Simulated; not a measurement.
# V12Ge4, PBE: a self-consistent calculation at fixed positions

Program: an electronic-structure code (development build), plane waves with its own PAW datasets. The cell is a crystal's, with a point defect. It was generated, and needn't be a real material.

## Input

Lengths are in Å, energies in eV and positions fractional. Keys for the starting density, mixing and convergence are left out.

```yaml
crystal:
  lattice:
    - [4.671513, -0.049797, -4.692757]
    - [-0.039073, 4.699636, 0.010724]
    - [4.838475, -0.028348, 4.859719]
  atoms:
    - { symbol: V, position: [0.996916, 0.997822, 0.009226] }
    - { symbol: Ge, position: [0.490304, 0.981279, 0.496842] }
    - { symbol: Ge, position: [0.991407, 0.50993, 0.501495] }
    - { symbol: Ge, position: [0.489212, 0.496091, 0.003859] }
    - { symbol: V, position: [0.362005, 0.999551, 0.871959] }
    - { symbol: V, position: [0.861111, 0.004725, 0.376392] }
    - { symbol: V, position: [0.237374, 0.744421, 0.239563] }
    - { symbol: V, position: [0.751009, 0.736762, 0.749264] }
    - { symbol: V, position: [0.114227, 0.000746, 0.622457] }
    - { symbol: Ge, position: [0.626808, 0.009544, 0.123461] }
    - { symbol: V, position: [0.262001, 0.23382, 0.259949] }
    - { symbol: V, position: [0.750261, 0.238842, 0.759273] }
    - { symbol: V, position: [0.119044, 0.51522, 0.858253] }
    - { symbol: V, position: [0.631528, 0.493879, 0.382488] }
    - { symbol: V, position: [0.373468, 0.486433, 0.623976] }
    - { symbol: V, position: [0.859016, 0.490743, 0.122184] }
kpoints:
  mp_grid: { grid: [3, 4, 3], shift: [0.0, 0.0, 0.0] }
magnetization:
  spin_polarized: false
scf:
  occupations: { method: fermi_dirac }
  lower_state_search: "off"
hamiltonian:
  pseudopotentials: { kind: paw }
  xc: pbe
basis:
  ecutwfc: 420
```

## Result

- Free energy: -52131.9414 eV per cell, -3258.2463 eV per atom (its zero depends on the PAW datasets)
- Energy extrapolated to zero smearing: -52131.6729 eV per cell
- Valence electrons: 212
- k-points at the start of the run: 19
- Spin: not polarised

Electrons near each atom are the smooth valence density's integral over a sphere (radii in Å: V 1.40, Ge 1.40). The spheres may overlap, only waves up to 11 Å⁻¹ are summed, and the values aren't ionic charges.

| Atom | Electrons |
|---|---|
| V 1 | 12.60 |
| Ge 2 | 13.49 |
| Ge 3 | 13.52 |
| Ge 4 | 13.49 |
| V 5 | 12.55 |
| V 6 | 12.65 |
| V 7 | 12.59 |
| V 8 | 12.61 |
| V 9 | 12.62 |
| Ge 10 | 13.49 |
| V 11 | 12.58 |
| V 12 | 12.56 |
| V 13 | 12.57 |
| V 14 | 12.64 |
| V 15 | 12.59 |
| V 16 | 12.57 |

Long-wave Fourier components of the smooth valence density, as its integral over the cell times exp(-iG·r), in electrons:

| h k l | d, Å | Re | Im |
|---|---|---|---|
| 0 0 1 | 6.857 | -1.16 | -0.27 |
| 1 0 0 | 6.621 | -1.05 | 2.14 |
| 1 0 -1 | 4.774 | -3.64 | -2.06 |
| 1 0 1 | 4.752 | -0.01 | 3.19 |
| 0 1 0 | 4.699 | 0.62 | 0.04 |
| 0 1 -1 | 3.892 | 1.85 | 2.49 |
| 0 1 1 | 3.861 | -0.95 | -3.75 |
| 1 -1 0 | 3.860 | -2.82 | -3.68 |
| 1 1 0 | 3.805 | 0.20 | 1.85 |
| 0 0 2 | 3.429 | 3.47 | -1.85 |
| 1 -1 1 | 3.370 | 0.86 | 1.01 |
| 1 -1 -1 | 3.357 | 2.02 | -0.82 |
| 1 1 -1 | 3.341 | 6.31 | 2.94 |
| 1 1 1 | 3.314 | 7.58 | 1.23 |

This state isn't known to be the ground state.
